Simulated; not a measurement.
# Er4O8Na4, r2SCAN: a self-consistent calculation at fixed positions

Program: an electronic-structure code (development build), plane waves with its own PAW datasets. The cell matches entry 1533712 of the Crystallography Open Database, at 0.986 times its volume per atom.

## Input

Lengths are in Å, energies in eV and positions fractional. Keys for the starting density, mixing and convergence are left out.

```yaml
crystal:
  lattice:
    - [4.93860098, 6.53727792, 0.0]
    - [4.93860098, -6.53727792, 0.0]
    - [5.00976166, 0.0, -3.28916608]
  atoms:
    - { symbol: Er, position: [0.317, 0.683, 0.75] }
    - { symbol: Er, position: [0.683, 0.317, 0.25] }
    - { symbol: O, position: [0.291, 0.177, 0.744] }
    - { symbol: O, position: [0.823, 0.709, 0.756] }
    - { symbol: O, position: [0.709, 0.823, 0.256] }
    - { symbol: O, position: [0.177, 0.291, 0.244] }
    - { symbol: Na, position: [0.572, 0.428, 0.75] }
    - { symbol: Na, position: [0.428, 0.572, 0.25] }
    - { symbol: O, position: [0.563, 0.949, 0.692] }
    - { symbol: O, position: [0.051, 0.437, 0.808] }
    - { symbol: O, position: [0.437, 0.051, 0.308] }
    - { symbol: O, position: [0.949, 0.563, 0.192] }
    - { symbol: Er, position: [0.057, 0.943, 0.75] }
    - { symbol: Er, position: [0.943, 0.057, 0.25] }
    - { symbol: Na, position: [0.811, 0.189, 0.75] }
    - { symbol: Na, position: [0.189, 0.811, 0.25] }
kpoints:
  mp_grid: { grid: [4, 4, 6], shift: [0.0, 0.0, 0.0] }
magnetization:
  spin_polarized: false
scf:
  occupations: { method: fermi_dirac }
  lower_state_search: standard
hamiltonian:
  pseudopotentials: { kind: paw }
  xc: r2scan
basis:
  ecutwfc: 500
```

## Result

- Free energy: -58913.4998 eV per cell, -3682.0937 eV per atom (its zero depends on the PAW datasets)
- Energy extrapolated to zero smearing: -58912.8187 eV per cell
- Valence electrons: 172
- k-points at the start of the run: 34
- Spin: not polarised

Electrons near each atom are the smooth valence density's integral over a sphere (radii in Å: Er 1.40, O 0.95, Na 1.40). The spheres may overlap, only waves up to 11 Å⁻¹ are summed, and the values aren't ionic charges.

| Atom | Electrons |
|---|---|
| Er 1 | 20.20 |
| Er 2 | 20.20 |
| O 3 | 5.71 |
| O 4 | 5.71 |
| O 5 | 5.71 |
| O 6 | 5.71 |
| Na 7 | 8.44 |
| Na 8 | 8.44 |
| O 9 | 5.73 |
| O 10 | 5.73 |
| O 11 | 5.73 |
| O 12 | 5.73 |
| Er 13 | 20.15 |
| Er 14 | 20.15 |
| Na 15 | 8.41 |
| Na 16 | 8.41 |

Long-wave Fourier components of the smooth valence density, as the integral over the cell of the density times exp(-iG·r), in electrons:

| h k l | d, Å | Re | Im |
|---|---|---|---|
| 1 -1 0 | 6.537 | 1.83 | 0.00 |
| 1 0 1 | 5.093 | 33.0 | 0.00 |
| 0 1 1 | 5.093 | -33.0 | 0.00 |
| 0 1 0 | 5.008 | 13.5 | 0.00 |
| 1 0 0 | 5.008 | 13.5 | 0.00 |
| 2 0 1 | 3.940 | -1.82 | 0.00 |
| 0 2 1 | 3.940 | 1.82 | 0.00 |
| 1 -2 -1 | 3.423 | -9.42 | 0.00 |
| 2 -1 1 | 3.423 | 9.42 | 0.00 |
| 1 -2 0 | 3.397 | 29.0 | 0.00 |
| 2 -1 0 | 3.397 | 29.0 | 0.00 |
| 2 -2 0 | 3.269 | 3.40 | 0.00 |
| 1 -1 1 | 2.938 | -0.55 | 0.00 |
| 1 -1 -1 | 2.938 | 0.55 | 0.00 |

This state isn't known to be the ground state. Spin polarisation was switched off, and a magnetic state may lie much lower.
